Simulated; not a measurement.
# Cr2O2Br2, B3LYP5: a self-consistent calculation at fixed positions

Program: an electronic-structure code (development build), plane waves with its own PAW datasets. The cell matches entry 1534386 of the Crystallography Open Database, at 1.049 times its volume per atom.

## Input

Lengths are in Å, energies in eV and positions fractional. Keys for the starting density, mixing and convergence are left out.

```yaml
crystal:
  lattice:
    - [3.924771, 0.0, 0.0]
    - [0.0, 3.283681, 0.0]
    - [0.0, 0.0, 8.49368]
  atoms:
    - { symbol: Cr, position: [0.25, 0.25, 0.102], spin: 3.0 }
    - { symbol: Cr, position: [0.75, 0.75, 0.898], spin: 3.0 }
    - { symbol: O, position: [0.25, 0.75, 0.965] }
    - { symbol: O, position: [0.75, 0.25, 0.035] }
    - { symbol: Br, position: [0.25, 0.75, 0.32] }
    - { symbol: Br, position: [0.75, 0.25, 0.68] }
kpoints:
  mp_grid: { grid: [5, 6, 2], shift: [0, 0, 0] }
magnetization:
  spin_polarized: true
scf:
  occupations: { method: fermi_dirac }
hamiltonian:
  pseudopotentials: { kind: paw }
  xc: b3lyp5
basis:
  ecutwfc: 420
```

## Result

- Free energy: -13483.8830 eV per cell, -2247.3138 eV per atom (its zero depends on the PAW datasets)
- Energy extrapolated to zero smearing: -13483.8830 eV per cell
- Valence electrons: 54
- k-points at the start of the run: 24
- Spin: collinear
- Total spin moment of the cell: about 6.0 μB

Electrons near each atom are the smooth valence density's integral over a sphere (radii in Å: Cr 1.40, O 0.95, Br 1.40). The spheres may overlap, only waves up to 11 Å⁻¹ are summed, and the values aren't ionic charges. The spin moments are the program's own, from other spheres that don't overlap.

| Atom | Electrons | Spin moment, μB |
|---|---|---|
| Cr 1 | 13.58 | 2.50 |
| Cr 2 | 13.58 | 2.50 |
| O 3 | 5.78 | 0.01 |
| O 4 | 5.78 | 0.01 |
| Br 5 | 6.18 | -0.01 |
| Br 6 | 6.18 | -0.01 |

Long-wave Fourier components of the smooth valence density, as its integral over the cell times exp(-iG·r), in electrons:

| h k l | d, Å | Re | Im |
|---|---|---|---|
| 0 0 1 | 8.494 | 26.9 | 0.00 |
| 0 0 2 | 4.247 | 9.91 | 0.00 |
| 1 0 1 | 3.563 | -16.8 | 0.00 |
| 1 0 -1 | 3.563 | 16.8 | 0.00 |
| 0 1 1 | 3.063 | -7.75 | 0.00 |
| 0 1 -1 | 3.063 | 7.75 | 0.00 |
| 1 0 2 | 2.882 | -9.61 | 0.00 |
| 1 0 -2 | 2.882 | 9.61 | 0.00 |
| 0 0 3 | 2.831 | 5.69 | 0.00 |
| 0 1 2 | 2.598 | -22.8 | 0.00 |
| 0 1 -2 | 2.598 | 22.8 | 0.00 |
| 1 1 0 | 2.518 | -4.62 | 0.00 |
| 1 -1 0 | 2.518 | 4.62 | 0.00 |
| 1 1 1 | 2.415 | -6.68 | 0.00 |

This state isn't known to be the ground state. A hybrid can settle in a wrong state on a partly filled d or f shell, so these values are doubtful.
